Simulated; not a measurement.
# Te2Ca2Sb2, PBE: a self-consistent calculation at fixed positions

Program: an electronic-structure code (development build), plane waves with its own PAW datasets. The cell is a known structure type with other elements put in, at an estimated volume. It was generated, and needn't be a real material.

## Input

Lengths are in Å, energies in eV and positions fractional. Keys for the starting density, mixing and convergence are left out.

```yaml
crystal:
  lattice:
    - [2.461387, 4.263244, 0.0]
    - [-2.461387, 4.263244, 0.0]
    - [0.0, 0.0, 8.324682]
  atoms:
    - { symbol: Te, position: [0.3333, 0.3334, 0.25] }
    - { symbol: Te, position: [0.6666, 0.6667, 0.75] }
    - { symbol: Ca, position: [0.0, 0.0, 0.0] }
    - { symbol: Ca, position: [0.0, 0.0, 0.5] }
    - { symbol: Sb, position: [0.3333, 0.3334, 0.75] }
    - { symbol: Sb, position: [0.6666, 0.6667, 0.25] }
kpoints:
  mp_grid: { grid: [4, 4, 2], shift: [0.0, 0.0, 0.0] }
magnetization:
  spin_polarized: false
scf:
  occupations: { method: methfessel_paxton, width: 0.061 }
  lower_state_search: "off"
hamiltonian:
  pseudopotentials: { kind: paw }
  xc: pbe
basis:
  ecutwfc: 420
```

## Result

- Free energy: -30564.4119 eV per cell, -5094.0686 eV per atom (its zero depends on the PAW datasets)
- Energy extrapolated to zero smearing: -30564.4120 eV per cell
- Valence electrons: 82
- k-points at the start of the run: 14
- Spin: not polarised

Electrons near each atom are the smooth valence density's integral over a sphere (radii in Å: Te 1.40, Ca 1.40, Sb 1.40). The spheres may overlap, only waves up to 11 Å⁻¹ are summed, and the values aren't ionic charges.

| Atom | Electrons |
|---|---|
| Te 1 | 14.18 |
| Te 2 | 14.18 |
| Ca 3 | 8.36 |
| Ca 4 | 8.36 |
| Sb 5 | 13.20 |
| Sb 6 | 13.20 |

Long-wave Fourier components of the smooth valence density, as its integral over the cell times exp(-iG·r), in electrons:

| h k l | d, Å | Re | Im |
|---|---|---|---|
| 0 1 0 | 4.263 | -9.11 | 0.01 |
| 1 0 0 | 4.263 | -9.11 | -0.01 |
| 1 1 0 | 4.263 | -9.10 | 0.00 |
| 0 0 2 | 4.162 | -31.9 | 0.00 |
| 0 1 1 | 3.795 | -1.13 | 0.00 |
| 0 1 -1 | 3.795 | 1.13 | 0.00 |
| 1 0 1 | 3.795 | -1.13 | 0.00 |
| 1 0 -1 | 3.795 | 1.13 | 0.00 |
| 1 1 1 | 3.795 | 1.13 | 0.00 |
| 1 1 -1 | 3.795 | -1.13 | 0.00 |
| 0 1 2 | 2.978 | 29.1 | -0.01 |
| 0 1 -2 | 2.978 | 29.1 | -0.01 |
| 1 0 2 | 2.978 | 29.1 | 0.01 |
| 1 0 -2 | 2.978 | 29.1 | 0.01 |

This state isn't known to be the ground state.
